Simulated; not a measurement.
# EuCuGa3Zn3Te3, r2SCAN: a self-consistent calculation at fixed positions

Program: an electronic-structure code (development build), plane waves with its own PAW datasets. The cell is a stack of two films. It was generated, and needn't be a real material.

## Input

Lengths are in Å, energies in eV and positions fractional. Keys for the starting density, mixing and convergence are left out.

```yaml
crystal:
  lattice:
    - [4.281499, 0.022483, 0.009084]
    - [-0.022483, -4.334918, -0.040808]
    - [0.032621, 0.146536, 15.525833]
  atoms:
    - { symbol: Eu, position: [0.238603, 0.321857, 0.233542] }
    - { symbol: Cu, position: [0.626866, 0.719362, 0.305609] }
    - { symbol: Ga, position: [0.09398, 0.757227, 0.060441] }
    - { symbol: Ga, position: [0.650627, 0.321218, 0.051355] }
    - { symbol: Ga, position: [0.64311, 0.83682, 0.13845] }
    - { symbol: Zn, position: [0.31853, 0.570773, 0.399741] }
    - { symbol: Zn, position: [0.85134, 0.054068, 0.625133] }
    - { symbol: Zn, position: [0.286037, 0.614843, 0.820749] }
    - { symbol: Te, position: [0.282339, 0.093883, 0.528837] }
    - { symbol: Te, position: [0.756438, 0.479842, 0.717004] }
    - { symbol: Te, position: [0.258815, 0.077378, 0.901582] }
kpoints:
  mp_grid: { grid: [4, 4, 2], shift: [0.5, 0.0, 0.0] }
magnetization:
  spin_polarized: false
scf:
  occupations: { method: gaussian, width: 0.284 }
  lower_state_search: standard
hamiltonian:
  pseudopotentials: { kind: paw }
  xc: r2scan
basis:
  ecutwfc: 500
```

## Result

- Free energy: -57736.2889 eV per cell, -5248.7535 eV per atom (its zero depends on the PAW datasets)
- Energy extrapolated to zero smearing: -57736.1606 eV per cell
- Valence electrons: 159
- k-points at the start of the run: 16
- Spin: not polarised

Electrons near each atom are the smooth valence density's integral over a sphere (radii in Å: Eu 1.40, Cu 1.40, Ga 1.40, Zn 1.40, Te 1.40). The spheres may overlap, only waves up to 11 Å⁻¹ are summed, and the values aren't ionic charges.

| Atom | Electrons |
|---|---|
| Eu 1 | 14.75 |
| Cu 2 | 18.66 |
| Ga 3 | 12.04 |
| Ga 4 | 11.94 |
| Ga 5 | 12.30 |
| Zn 6 | 11.34 |
| Zn 7 | 11.46 |
| Zn 8 | 11.37 |
| Te 9 | 14.15 |
| Te 10 | 14.23 |
| Te 11 | 14.19 |

Long-wave Fourier components of the smooth valence density, as its integral over the cell times exp(-iG·r), in electrons:

| h k l | d, Å | Re | Im |
|---|---|---|---|
| 0 0 1 | 15.524 | 8.80 | -13.4 |
| 0 0 2 | 7.762 | -10.9 | -8.18 |
| 0 0 3 | 5.175 | 5.38 | -0.07 |
| 0 1 0 | 4.334 | -5.54 | 8.96 |
| 1 0 0 | 4.281 | -17.9 | -11.8 |
| 0 1 -1 | 4.195 | -18.0 | -2.91 |
| 0 1 1 | 4.154 | 16.0 | 10.7 |
| 1 0 1 | 4.131 | 3.00 | 17.6 |
| 1 0 -1 | 4.123 | 1.08 | -18.2 |
| 0 0 4 | 3.881 | -4.88 | -23.7 |
| 0 1 -2 | 3.815 | 39.2 | 3.42 |
| 1 0 2 | 3.755 | 40.7 | -31.5 |
| 0 1 2 | 3.754 | 15.4 | -28.0 |
| 1 0 -2 | 3.742 | -25.3 | -3.14 |

This state isn't known to be the ground state.
